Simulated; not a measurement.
# Pt8Tm2, r2SCAN: a self-consistent calculation at fixed positions

Program: an electronic-structure code (development build), plane waves with its own PAW datasets. The cell is disordered. It was generated, and needn't be a real material.

## Input

Lengths are in Å, energies in eV and positions fractional. Keys for the starting density, mixing and convergence are left out.

```yaml
crystal:
  lattice:
    - [6.251762, 0.125545, -0.307037]
    - [-0.171205, 6.157303, 0.109481]
    - [-0.014601, -1.04686, 5.524118]
  atoms:
    - { symbol: Pt, position: [0.694727, 0.557221, 0.149298] }
    - { symbol: Pt, position: [0.889938, 0.191617, 0.89272] }
    - { symbol: Pt, position: [0.156894, 0.525274, 0.02915] }
    - { symbol: Pt, position: [0.959282, 0.899108, 0.169213] }
    - { symbol: Tm, position: [0.488178, 0.969677, 0.371878] }
    - { symbol: Tm, position: [0.084335, 0.787708, 0.643795] }
    - { symbol: Pt, position: [0.362588, 0.436168, 0.415429] }
    - { symbol: Pt, position: [0.64339, 0.824981, 0.829219] }
    - { symbol: Pt, position: [0.764374, 0.420361, 0.565021] }
    - { symbol: Pt, position: [0.468766, 0.222016, 0.895379] }
kpoints:
  mp_grid: { grid: [3, 3, 3], shift: [0.0, 0.5, 0.5] }
magnetization:
  spin_polarized: false
scf:
  occupations: { method: fermi_dirac, width: 0.0148 }
  lower_state_search: standard
hamiltonian:
  pseudopotentials: { kind: paw }
  xc: r2scan
basis:
  ecutwfc: 500
```

## Result

- Free energy: -126138.9773 eV per cell, -12613.8977 eV per atom (its zero depends on the PAW datasets)
- Energy extrapolated to zero smearing: -126138.9527 eV per cell
- Valence electrons: 190
- k-points at the start of the run: 14
- Spin: not polarised

Electrons near each atom are the smooth valence density's integral over a sphere (radii in Å: Pt 1.40, Tm 1.40). The spheres may overlap, only waves up to 11 Å⁻¹ are summed, and the values aren't ionic charges.

| Atom | Electrons |
|---|---|
| Pt 1 | 17.02 |
| Pt 2 | 17.05 |
| Pt 3 | 16.93 |
| Pt 4 | 17.04 |
| Tm 5 | 20.76 |
| Tm 6 | 20.83 |
| Pt 7 | 16.90 |
| Pt 8 | 17.03 |
| Pt 9 | 16.95 |
| Pt 10 | 16.91 |

Long-wave Fourier components of the smooth valence density, as its integral over the cell times exp(-iG·r), in electrons:

| h k l | d, Å | Re | Im |
|---|---|---|---|
| 1 0 0 | 6.250 | -6.09 | 17.0 |
| 0 1 0 | 6.072 | -5.58 | 11.2 |
| 0 0 1 | 5.533 | 9.55 | 3.49 |
| 0 1 -1 | 4.485 | -5.41 | -14.4 |
| 1 -1 0 | 4.395 | -4.74 | -14.5 |
| 1 1 0 | 4.316 | 0.92 | 22.1 |
| 1 0 -1 | 4.265 | 20.6 | -1.24 |
| 1 0 1 | 4.031 | 7.66 | 23.0 |
| 0 1 1 | 3.783 | 4.66 | -3.62 |
| 1 1 -1 | 3.702 | -3.10 | -1.17 |
| 1 -1 1 | 3.589 | 14.8 | 6.48 |
| 1 -1 -1 | 3.311 | 11.1 | 30.6 |
| 1 1 1 | 3.167 | -8.56 | 15.4 |
| 2 0 0 | 3.125 | 17.8 | -6.21 |

This state isn't known to be the ground state.
